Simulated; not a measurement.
# Ge4N4O2, PBE: a self-consistent calculation at fixed positions

Program: an electronic-structure code (development build), plane waves with its own PAW datasets. The cell is strained, with displaced atoms. It was generated, and needn't be a real material.

## Input

Lengths are in Å, energies in eV and positions fractional. Keys for the starting density, mixing and convergence are left out.

```yaml
crystal:
  lattice:
    - [4.767106, 2.800563, -0.044891]
    - [4.785885, -2.830994, 0.022269]
    - [0.012396, 0.059637, -5.085515]
  atoms:
    - { symbol: Ge, position: [0.31475, 0.042381, 0.639034] }
    - { symbol: Ge, position: [0.646517, 0.975248, 0.128053] }
    - { symbol: Ge, position: [0.974086, 0.667421, 0.644586] }
    - { symbol: Ge, position: [0.030236, 0.328564, 0.139787] }
    - { symbol: "N", position: [0.347681, 0.042551, 0.283275] }
    - { symbol: "N", position: [0.675562, 0.91713, 0.821868] }
    - { symbol: "N", position: [0.933024, 0.677634, 0.303019] }
    - { symbol: "N", position: [0.068089, 0.338953, 0.799203] }
    - { symbol: O, position: [0.253141, 0.741353, 0.772638] }
    - { symbol: O, position: [0.760937, 0.25282, 0.257218] }
kpoints:
  mp_grid: { grid: [4, 4, 4], shift: [0.5, 0.5, 0.5] }
magnetization:
  spin_polarized: false
scf:
  occupations: { method: fermi_dirac }
  lower_state_search: "off"
hamiltonian:
  pseudopotentials: { kind: paw }
  xc: pbe
basis:
  ecutwfc: 420
```

## Result

- Free energy: -19847.7786 eV per cell, -1984.7779 eV per atom (its zero depends on the PAW datasets)
- Energy extrapolated to zero smearing: -19847.7786 eV per cell
- Valence electrons: 88
- k-points at the start of the run: 32
- Spin: not polarised

Electrons near each atom are the smooth valence density's integral over a sphere (radii in Å: Ge 1.40, N 1.02, O 0.95). The spheres may overlap, only waves up to 11 Å⁻¹ are summed, and the values aren't ionic charges.

| Atom | Electrons |
|---|---|
| Ge 1 | 14.05 |
| Ge 2 | 15.00 |
| Ge 3 | 14.49 |
| Ge 4 | 14.33 |
| N 5 | 5.27 |
| N 6 | 5.39 |
| N 7 | 5.12 |
| N 8 | 5.33 |
| O 9 | 5.61 |
| O 10 | 5.65 |

Long-wave Fourier components of the smooth valence density, as the integral over the cell of the density times exp(-iG·r), in electrons:

| h k l | d, Å | Re | Im |
|---|---|---|---|
| 0 0 1 | 5.084 | 2.36 | 0.35 |
| 0 1 0 | 4.865 | 14.7 | -0.08 |
| 1 0 0 | 4.837 | 14.9 | -1.36 |
| 1 1 0 | 4.776 | -33.1 | -1.27 |
| 0 1 -1 | 3.547 | 18.2 | -7.46 |
| 1 0 1 | 3.545 | 14.9 | 11.5 |
| 1 1 1 | 3.490 | -3.21 | 0.12 |
| 0 1 1 | 3.484 | -15.3 | -9.63 |
| 1 1 -1 | 3.473 | 0.16 | 0.14 |
| 1 0 -1 | 3.465 | -18.6 | 7.84 |
| 1 -1 0 | 2.815 | -21.7 | -0.09 |
| 1 2 0 | 2.780 | -29.7 | -1.22 |
| 2 1 0 | 2.764 | -25.4 | -0.46 |
| 0 0 2 | 2.542 | -23.0 | -25.3 |

This state isn't known to be the ground state.
